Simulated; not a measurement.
# O6PtNa2H6, r2SCAN: a self-consistent calculation at fixed positions

Program: an electronic-structure code (development build), plane waves with its own PAW datasets. The cell is strained, with displaced atoms. It was generated, and needn't be a real material.

## Input

Lengths are in Å, energies in eV and positions fractional. Keys for the starting density, mixing and convergence are left out.

```yaml
crystal:
  lattice:
    - [2.801691, 4.963344, -0.007889]
    - [-2.804483, 4.964957, 0.039323]
    - [-0.0385, 0.0148, 4.77477]
  atoms:
    - { symbol: O, position: [0.275115, 0.736263, 0.274261] }
    - { symbol: O, position: [0.985838, 0.310989, 0.25983] }
    - { symbol: O, position: [0.726051, 0.96855, 0.264184] }
    - { symbol: O, position: [0.69173, 0.268162, 0.751011] }
    - { symbol: O, position: [0.017117, 0.695825, 0.763666] }
    - { symbol: O, position: [0.277718, 0.037276, 0.722156] }
    - { symbol: Pt, position: [0.992359, 0.996617, 0.981752] }
    - { symbol: Na, position: [0.327829, 0.328104, 0.025986] }
    - { symbol: Na, position: [0.670143, 0.67612, 0.003092] }
    - { symbol: H, position: [0.352071, 0.801973, 0.424745] }
    - { symbol: H, position: [0.831127, 0.346542, 0.425712] }
    - { symbol: H, position: [0.790871, 0.86015, 0.386759] }
    - { symbol: H, position: [0.641539, 0.216646, 0.593258] }
    - { symbol: H, position: [0.174503, 0.658003, 0.564792] }
    - { symbol: H, position: [0.193905, 0.139251, 0.611905] }
kpoints:
  mp_grid: { grid: [4, 4, 4], shift: [0.5, 0.0, 0.5] }
magnetization:
  spin_polarized: false
scf:
  occupations: { method: cold, width: 0.0699 }
  lower_state_search: "off"
hamiltonian:
  pseudopotentials: { kind: paw }
  xc: r2scan
basis:
  ecutwfc: 500
```

## Result

- Free energy: -19017.3759 eV per cell, -1267.8251 eV per atom (its zero depends on the PAW datasets)
- Energy extrapolated to zero smearing: -19017.3759 eV per cell
- Valence electrons: 78
- k-points at the start of the run: 32
- Spin: not polarised

Electrons near each atom are the smooth valence density's integral over a sphere (radii in Å: O 0.95, Pt 1.40, Na 1.40, H 0.66). The spheres may overlap, only waves up to 11 Å⁻¹ are summed, and the values aren't ionic charges.

| Atom | Electrons |
|---|---|
| O 1 | 5.83 |
| O 2 | 5.70 |
| O 3 | 6.04 |
| O 4 | 5.97 |
| O 5 | 5.71 |
| O 6 | 6.05 |
| Pt 7 | 17.23 |
| Na 8 | 8.48 |
| Na 9 | 8.46 |
| H 10 | 0.95 |
| H 11 | 0.74 |
| H 12 | 1.69 |
| H 13 | 1.22 |
| H 14 | 0.60 |
| H 15 | 1.89 |

Long-wave Fourier components of the smooth valence density, as its integral over the cell times exp(-iG·r), in electrons:

| h k l | d, Å | Re | Im |
|---|---|---|---|
| 1 1 0 | 4.964 | 10.2 | 2.14 |
| 0 1 0 | 4.882 | 13.5 | 0.24 |
| 1 0 0 | 4.880 | 13.5 | 0.25 |
| 0 0 1 | 4.774 | 23.8 | 0.21 |
| 1 1 1 | 3.452 | 1.59 | 4.14 |
| 0 1 1 | 3.444 | 6.26 | 2.35 |
| 1 0 -1 | 3.432 | 4.32 | 0.95 |
| 1 1 -1 | 3.430 | 4.46 | -0.12 |
| 1 0 1 | 3.394 | 6.28 | 2.52 |
| 0 1 -1 | 3.384 | 1.26 | -1.54 |
| 1 2 0 | 2.850 | 10.6 | 1.19 |
| 2 1 0 | 2.849 | 9.59 | 0.69 |
| 1 -1 0 | 2.803 | 10.7 | -0.53 |
| 2 2 0 | 2.482 | -1.95 | 3.35 |

This state isn't known to be the ground state.
